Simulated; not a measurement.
# As2CaZn2, PBE: a self-consistent calculation at fixed positions

Program: an electronic-structure code (development build), plane waves with its own PAW datasets. The cell is strained, with displaced atoms. It was generated, and needn't be a real material.

## Input

Lengths are in Å, energies in eV and positions fractional. Keys for the starting density, mixing and convergence are left out.

```yaml
crystal:
  lattice:
    - [4.168867, -0.016506, 0.027767]
    - [-2.098728, 3.587113, -0.011122]
    - [0.046767, 0.00537, 6.998019]
  atoms:
    - { symbol: As, position: [0.307723, 0.659676, 0.246684] }
    - { symbol: As, position: [0.629932, 0.304477, 0.720593] }
    - { symbol: Ca, position: [0.013769, 0.972559, 0.995549] }
    - { symbol: Zn, position: [0.343754, 0.676491, 0.623714] }
    - { symbol: Zn, position: [0.612666, 0.283189, 0.343477] }
kpoints:
  mp_grid: { grid: [5, 5, 3], shift: [0.0, 0.5, 0.0] }
magnetization:
  spin_polarized: false
scf:
  occupations: { method: fermi_dirac }
  lower_state_search: "off"
hamiltonian:
  pseudopotentials: { kind: paw }
  xc: pbe
basis:
  ecutwfc: 420
```

## Result

- Free energy: -18170.2231 eV per cell, -3634.0446 eV per atom (its zero depends on the PAW datasets)
- Energy extrapolated to zero smearing: -18170.2227 eV per cell
- Valence electrons: 64
- k-points at the start of the run: 38
- Spin: not polarised

Electrons near each atom are the smooth valence density's integral over a sphere (radii in Å: As 1.40, Ca 1.40, Zn 1.40). The spheres may overlap, only waves up to 11 Å⁻¹ are summed, and the values aren't ionic charges.

| Atom | Electrons |
|---|---|
| As 1 | 14.33 |
| As 2 | 14.29 |
| Ca 3 | 8.47 |
| Zn 4 | 11.35 |
| Zn 5 | 11.36 |

Long-wave Fourier components of the smooth valence density, as its integral over the cell times exp(-iG·r), in electrons:

| h k l | d, Å | Re | Im |
|---|---|---|---|
| 0 0 1 | 6.997 | -7.60 | -1.42 |
| 1 -1 0 | 3.615 | -14.7 | -2.76 |
| 1 0 0 | 3.590 | -17.4 | -4.57 |
| 0 1 0 | 3.579 | -9.51 | -0.77 |
| 0 0 2 | 3.499 | -18.5 | -4.84 |
| 1 -1 1 | 3.226 | 18.0 | 1.40 |
| 1 0 1 | 3.210 | 6.62 | -1.21 |
| 1 -1 -1 | 3.197 | 5.76 | -2.94 |
| 0 1 1 | 3.188 | 16.1 | 3.30 |
| 0 1 -1 | 3.184 | 3.98 | 1.06 |
| 1 0 -1 | 3.178 | 21.7 | 0.95 |
| 1 -1 2 | 2.528 | 25.3 | 4.10 |
| 1 0 2 | 2.521 | 6.88 | 1.33 |
| 0 1 2 | 2.504 | 23.6 | 7.53 |

This state isn't known to be the ground state.
